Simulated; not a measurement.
# Si2S2Zr2, PBE: a self-consistent calculation at fixed positions

Program: an electronic-structure code (development build), plane waves with its own PAW datasets. The cell matches entry 1538429 of the Crystallography Open Database, at 1.049 times its volume per atom.

## Input

Lengths are in Å, energies in eV and positions fractional. Keys for the starting density, mixing and convergence are left out.

```yaml
crystal:
  lattice:
    - [3.607116, 0.0, 0.0]
    - [0.0, 3.607116, 0.0]
    - [0.0, 0.0, 8.199838]
  atoms:
    - { symbol: Si, position: [0.0, 0.0, 0.0] }
    - { symbol: Si, position: [0.5, 0.5, 0.0] }
    - { symbol: S, position: [0.0, 0.5, 0.622] }
    - { symbol: S, position: [0.5, 0.0, 0.378] }
    - { symbol: Zr, position: [0.0, 0.5, 0.271] }
    - { symbol: Zr, position: [0.5, 0.0, 0.729] }
kpoints:
  mp_grid: { grid: [5, 5, 3], shift: [0.5, 0.5, 0.0] }
magnetization:
  spin_polarized: false
scf:
  occupations: { method: fermi_dirac }
  lower_state_search: "off"
hamiltonian:
  pseudopotentials: { kind: paw }
  xc: pbe
basis:
  ecutwfc: 420
```

## Result

- Free energy: -11450.7430 eV per cell, -1908.4572 eV per atom (its zero depends on the PAW datasets)
- Energy extrapolated to zero smearing: -11450.7141 eV per cell
- Valence electrons: 44
- k-points at the start of the run: 12
- Spin: not polarised

Electrons near each atom are the smooth valence density's integral over a sphere (radii in Å: Si 1.40, S 1.32, Zr 1.40). The spheres may overlap, only waves up to 11 Å⁻¹ are summed, and the values aren't ionic charges.

| Atom | Electrons |
|---|---|
| Si 1 | 3.50 |
| Si 2 | 3.50 |
| S 3 | 5.43 |
| S 4 | 5.43 |
| Zr 5 | 10.01 |
| Zr 6 | 10.01 |

Long-wave Fourier components of the smooth valence density, as its integral over the cell times exp(-iG·r), in electrons:

| h k l | d, Å | Re | Im |
|---|---|---|---|
| 0 0 1 | 8.200 | -3.75 | 0.00 |
| 0 0 2 | 4.100 | -10.9 | 0.00 |
| 0 1 1 | 3.302 | 0.00 | 8.71 |
| 0 1 -1 | 3.302 | 0.00 | -8.71 |
| 1 0 1 | 3.302 | 0.00 | -8.71 |
| 1 0 -1 | 3.302 | 0.00 | 8.71 |
| 0 0 3 | 2.733 | 8.28 | 0.00 |
| 0 1 2 | 2.708 | 0.00 | 1.73 |
| 0 1 -2 | 2.708 | 0.00 | -1.73 |
| 1 0 2 | 2.708 | 0.00 | -1.73 |
| 1 0 -2 | 2.708 | 0.00 | 1.73 |
| 1 1 0 | 2.551 | -12.1 | 0.00 |
| 1 -1 0 | 2.551 | -12.1 | 0.00 |
| 1 1 1 | 2.436 | 4.51 | 0.00 |

This state isn't known to be the ground state.
